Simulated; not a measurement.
# C2V2, a composed functional: a self-consistent calculation at fixed positions

Program: an electronic-structure code (development build), plane waves with its own PAW datasets. The cell is a known structure type with other elements put in, at an estimated volume. It was generated, and needn't be a real material.

## Input

Lengths are in Å, energies in eV and positions fractional. Keys for the starting density, mixing and convergence are left out.

```yaml
crystal:
  lattice:
    - [3.11291689, 0.0, 0.0]
    - [1.55645844, -4.10202122, 0.0]
    - [0.0, 0.0, -2.9924164]
  atoms:
    - { symbol: C, position: [0.44, 0.12, 0.75], spin: 0.0 }
    - { symbol: C, position: [0.56, 0.88, 0.25], spin: 0.0 }
    - { symbol: V, position: [0.146, 0.708, 0.75], spin: 2.0 }
    - { symbol: V, position: [0.854, 0.292, 0.25], spin: 2.0 }
kpoints:
  mp_grid: { grid: [6, 5, 6], shift: [0, 0, 0] }
magnetization:
  spin_polarized: true
scf:
  occupations: { method: cold, width: 0.1478 }
hamiltonian:
  pseudopotentials: { kind: paw }
  xc:
    exchange: pbe
    correlation: pbe
    exx: { coeff: 0.319, omega: 0.261 }
basis:
  ecutwfc: 420
```

## Result

- Free energy: -6322.6687 eV per cell, -1580.6672 eV per atom (its zero depends on the PAW datasets)
- Energy extrapolated to zero smearing: -6322.6680 eV per cell
- Valence electrons: 34
- k-points at the start of the run: 64
- Spin: collinear
- Total spin moment of the cell: about 0.0 μB

Electrons near each atom are the smooth valence density's integral over a sphere (radii in Å: C 1.06, V 1.40). The spheres may overlap, only waves up to 11 Å⁻¹ are summed, and the values aren't ionic charges. The spin moments are the program's own, from other spheres that don't overlap.

| Atom | Electrons | Spin moment, μB |
|---|---|---|
| C 1 | 3.87 | -0.01 |
| C 2 | 3.87 | 0.01 |
| V 3 | 12.57 | 1.65 |
| V 4 | 12.57 | -1.65 |

Long-wave Fourier components of the smooth valence density, as the integral over the cell of the density times exp(-iG·r), in electrons:

| h k l | d, Å | Re | Im |
|---|---|---|---|
| 0 1 0 | 4.102 | -1.01 | 0.00 |
| 1 0 0 | 2.910 | 5.87 | 0.00 |
| 1 1 0 | 2.910 | 5.87 | 0.00 |
| 0 1 1 | 2.417 | -11.1 | 0.00 |
| 0 1 -1 | 2.417 | 11.1 | 0.00 |
| 1 0 1 | 2.086 | 10.5 | 0.00 |
| 1 0 -1 | 2.086 | -10.5 | 0.00 |
| 1 1 1 | 2.086 | -10.5 | 0.00 |
| 1 1 -1 | 2.086 | 10.5 | 0.00 |
| 1 -1 0 | 2.054 | -11.8 | 0.00 |
| 1 2 0 | 2.054 | -11.8 | 0.00 |
| 0 2 0 | 2.051 | -10.1 | 0.00 |
| 1 2 1 | 1.694 | -4.77 | 0.00 |
| 1 2 -1 | 1.694 | 4.77 | 0.00 |

This state isn't known to be the ground state.
